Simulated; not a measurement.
# Au2Cs2I6, PBEsol: a self-consistent calculation at fixed positions

Program: an electronic-structure code (development build), plane waves with its own PAW datasets. The cell is a known structure type with other elements put in, at an estimated volume. It was generated, and needn't be a real material.

## Input

Lengths are in Å, energies in eV and positions fractional. Keys for the starting density, mixing and convergence are left out.

```yaml
crystal:
  lattice:
    - [3.375213, 3.970156, 5.908094]
    - [3.375213, -3.970156, 5.908094]
    - [8.734142, 0.0, 0.0]
  atoms:
    - { symbol: Au, position: [0.0, 0.0, 0.0] }
    - { symbol: Au, position: [0.5, 0.5, 0.5] }
    - { symbol: Cs, position: [0.7328, 0.7328, 0.7643] }
    - { symbol: Cs, position: [0.2672, 0.2672, 0.2357] }
    - { symbol: I, position: [0.27012, 0.80132, 0.18228] }
    - { symbol: I, position: [0.19868, 0.72988, 0.81772] }
    - { symbol: I, position: [0.72988, 0.19868, 0.81772] }
    - { symbol: I, position: [0.80132, 0.27012, 0.18228] }
    - { symbol: I, position: [0.71716, 0.71716, 0.35074] }
    - { symbol: I, position: [0.28284, 0.28284, 0.64926] }
kpoints:
  mp_grid: { grid: [3, 3, 3], shift: [0.5, 0.5, 0.0] }
magnetization:
  spin_polarized: false
scf:
  occupations: { method: fermi_dirac }
  lower_state_search: "off"
hamiltonian:
  pseudopotentials: { kind: paw }
  xc: pbesol
basis:
  ecutwfc: 420
```

## Result

- Free energy: -81786.4664 eV per cell, -8178.6466 eV per atom (its zero depends on the PAW datasets)
- Energy extrapolated to zero smearing: -81786.4629 eV per cell
- Valence electrons: 158
- k-points at the start of the run: 10
- Spin: not polarised

Electrons near each atom are the smooth valence density's integral over a sphere (radii in Å: Au 1.40, Cs 1.40, I 1.40). The spheres may overlap, only waves up to 11 Å⁻¹ are summed, and the values aren't ionic charges.

| Atom | Electrons |
|---|---|
| Au 1 | 17.89 |
| Au 2 | 17.83 |
| Cs 3 | 6.68 |
| Cs 4 | 6.68 |
| I 5 | 15.08 |
| I 6 | 15.08 |
| I 7 | 15.08 |
| I 8 | 15.08 |
| I 9 | 15.12 |
| I 10 | 15.12 |

Long-wave Fourier components of the smooth valence density, as the integral over the cell of the density times exp(-iG·r), in electrons:

| h k l | d, Å | Re | Im |
|---|---|---|---|
| 0 0 1 | 7.584 | 8.51 | 0.00 |
| 0 1 0 | 6.590 | -1.99 | 0.00 |
| 1 0 0 | 6.590 | -1.99 | 0.00 |
| 1 1 1 | 6.469 | 6.83 | 0.00 |
| 1 1 0 | 5.908 | 46.2 | 0.00 |
| 0 1 1 | 5.838 | 47.7 | 0.00 |
| 1 0 1 | 5.838 | 47.7 | 0.00 |
| 0 1 -1 | 4.407 | 25.6 | 0.00 |
| 1 0 -1 | 4.407 | 25.6 | 0.00 |
| 1 1 2 | 4.307 | 9.04 | 0.00 |
| 1 -1 0 | 3.970 | 13.7 | 0.00 |
| 1 2 1 | 3.938 | 11.1 | 0.00 |
| 2 1 1 | 3.938 | 11.1 | 0.00 |
| 1 1 -1 | 3.830 | 55.2 | 0.00 |

This state isn't known to be the ground state.
